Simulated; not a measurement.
# O7C2Mn2, PBE: a self-consistent calculation at fixed positions

Program: an electronic-structure code (development build), plane waves with its own PAW datasets. The system is an isolated atom, molecule or cluster in a periodic box.

## Input

Lengths are in Å, energies in eV and positions fractional. Keys for the starting density, mixing and convergence are left out.

```yaml
crystal:
  lattice:
    - [16.846808, 0.0, 0.0]
    - [0.0, 16.846808, 0.0]
    - [0.0, 0.0, 16.846808]
  atoms:
    - { symbol: O, position: [0.5, 0.5, 0.5] }
    - { symbol: C, position: [0.574398815, 0.5, 0.5] }
    - { symbol: O, position: [0.611598223, 0.435568724, 0.5] }
    - { symbol: O, position: [0.611598223, 0.564431276, 0.5] }
    - { symbol: Mn, position: [0.436367618, 0.579692411, 0.575392275] }
    - { symbol: Mn, position: [0.436367618, 0.420307589, 0.424607725] }
    - { symbol: O, position: [0.399168211, 0.484739009, 0.650784551] }
    - { symbol: C, position: [0.436367618, 0.420307733, 0.650784551] }
    - { symbol: O, position: [0.510766433, 0.420307733, 0.650784551] }
    - { symbol: O, position: [0.399168211, 0.355876458, 0.650784551] }
    - { symbol: O, position: [0.473567026, 0.674645814, 0.5] }
kpoints:
  mp_grid: { grid: [1, 1, 1], shift: [0.0, 0.0, 0.0] }
magnetization:
  spin_polarized: false
scf:
  occupations: { method: fermi_dirac }
  lower_state_search: "off"
hamiltonian:
  pseudopotentials: { kind: paw }
  xc: pbe
basis:
  ecutwfc: 420
```

## Result

- Free energy: -12250.6585 eV per cell, -1113.6962 eV per atom (its zero depends on the PAW datasets)
- Energy extrapolated to zero smearing: -12250.1463 eV per cell
- Valence electrons: 80
- k-points at the start of the run: 1
- Spin: not polarised

Electrons near each atom are the smooth valence density's integral over a sphere (radii in Å: O 0.95, C 1.06, Mn 1.40). The spheres may overlap, only waves up to 11 Å⁻¹ are summed, and the values aren't ionic charges.

| Atom | Electrons |
|---|---|
| O 1 | 5.95 |
| C 2 | 6.37 |
| O 3 | 5.84 |
| O 4 | 5.83 |
| Mn 5 | 13.86 |
| Mn 6 | 13.72 |
| O 7 | 5.91 |
| C 8 | 6.38 |
| O 9 | 5.84 |
| O 10 | 5.84 |
| O 11 | 5.23 |

Long-wave Fourier components of the smooth valence density, as its integral over the cell times exp(-iG·r), in electrons:

| h k l | d, Å | Re | Im |
|---|---|---|---|
| 0 0 1 | 16.847 | -66.6 | 18.0 |
| 0 1 0 | 16.847 | -67.5 | -4.60 |
| 1 0 0 | 16.847 | -70.6 | -10.7 |
| 0 1 1 | 11.912 | 58.4 | -14.5 |
| 0 1 -1 | 11.912 | 54.2 | 15.2 |
| 1 0 1 | 11.912 | 65.6 | -9.55 |
| 1 0 -1 | 11.912 | 52.2 | 21.6 |
| 1 1 0 | 11.912 | 56.6 | 11.3 |
| 1 -1 0 | 11.912 | 62.1 | 4.44 |
| 1 1 1 | 9.726 | -55.3 | 8.52 |
| 1 1 -1 | 9.726 | -41.4 | -16.0 |
| 1 -1 1 | 9.726 | -54.5 | 9.27 |
| 1 -1 -1 | 9.726 | -47.0 | -17.8 |
| 0 0 2 | 8.423 | 36.7 | -20.2 |

This state isn't known to be the ground state.
